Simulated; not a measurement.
# Ru4La, r2SCAN: a self-consistent calculation at fixed positions

Program: an electronic-structure code (development build), plane waves with its own PAW datasets. The cell is a known structure type with other elements put in, then strained and with its atoms displaced. It was generated, and needn't be a real material.

## Input

Lengths are in Å, energies in eV and positions fractional. Keys for the starting density, mixing and convergence are left out.

```yaml
crystal:
  lattice:
    - [-0.000895, 3.910995, 0.000512]
    - [3.90823, -0.000895, 0.002527]
    - [1.950179, 1.954344, -5.390731]
  atoms:
    - { symbol: Ru, position: [0.375667, 0.388425, 0.237322] }
    - { symbol: Ru, position: [0.629743, 0.586192, 0.754889] }
    - { symbol: La, position: [0.008925, 0.98513, 0.024567] }
    - { symbol: Ru, position: [0.750764, 0.249062, 0.509302] }
    - { symbol: Ru, position: [0.225676, 0.753039, 0.52136] }
kpoints:
  mp_grid: { grid: [5, 5, 4], shift: [0.0, 0.0, 0.5] }
magnetization:
  spin_polarized: false
scf:
  occupations: { method: fermi_dirac, width: 0.0105 }
  lower_state_search: "off"
hamiltonian:
  pseudopotentials: { kind: paw }
  xc: r2scan
basis:
  ecutwfc: 500
```

## Result

- Free energy: -29825.5339 eV per cell, -5965.1068 eV per atom (its zero depends on the PAW datasets)
- Energy extrapolated to zero smearing: -29825.5324 eV per cell
- Valence electrons: 75
- k-points at the start of the run: 50
- Spin: not polarised

Electrons near each atom are the smooth valence density's integral over a sphere (radii in Å: Ru 1.40, La 1.40). The spheres may overlap, only waves up to 11 Å⁻¹ are summed, and the values aren't ionic charges.

| Atom | Electrons |
|---|---|
| Ru 1 | 15.66 |
| Ru 2 | 15.92 |
| La 3 | 8.42 |
| Ru 4 | 15.76 |
| Ru 5 | 15.73 |

Long-wave Fourier components of the smooth valence density, as its integral over the cell times exp(-iG·r), in electrons:

| h k l | d, Å | Re | Im |
|---|---|---|---|
| 0 0 1 | 5.392 | -17.7 | 1.41 |
| 1 0 0 | 3.677 | -8.60 | 0.06 |
| 1 0 1 | 3.676 | -12.7 | -1.22 |
| 0 1 0 | 3.676 | -12.7 | -0.99 |
| 0 1 1 | 3.673 | -9.81 | -1.67 |
| 1 -1 0 | 2.765 | 3.14 | -3.68 |
| 1 1 1 | 2.764 | 3.24 | 1.69 |
| 0 0 2 | 2.696 | 2.79 | -5.20 |
| 0 1 -1 | 2.647 | 12.6 | 1.25 |
| 1 0 -1 | 2.647 | 12.7 | -0.53 |
| 1 0 2 | 2.646 | 13.5 | -0.75 |
| 0 1 2 | 2.644 | 17.1 | 0.64 |
| 1 -1 1 | 2.461 | 21.7 | -1.34 |
| 1 1 0 | 2.461 | 20.5 | 1.33 |

This state isn't known to be the ground state.
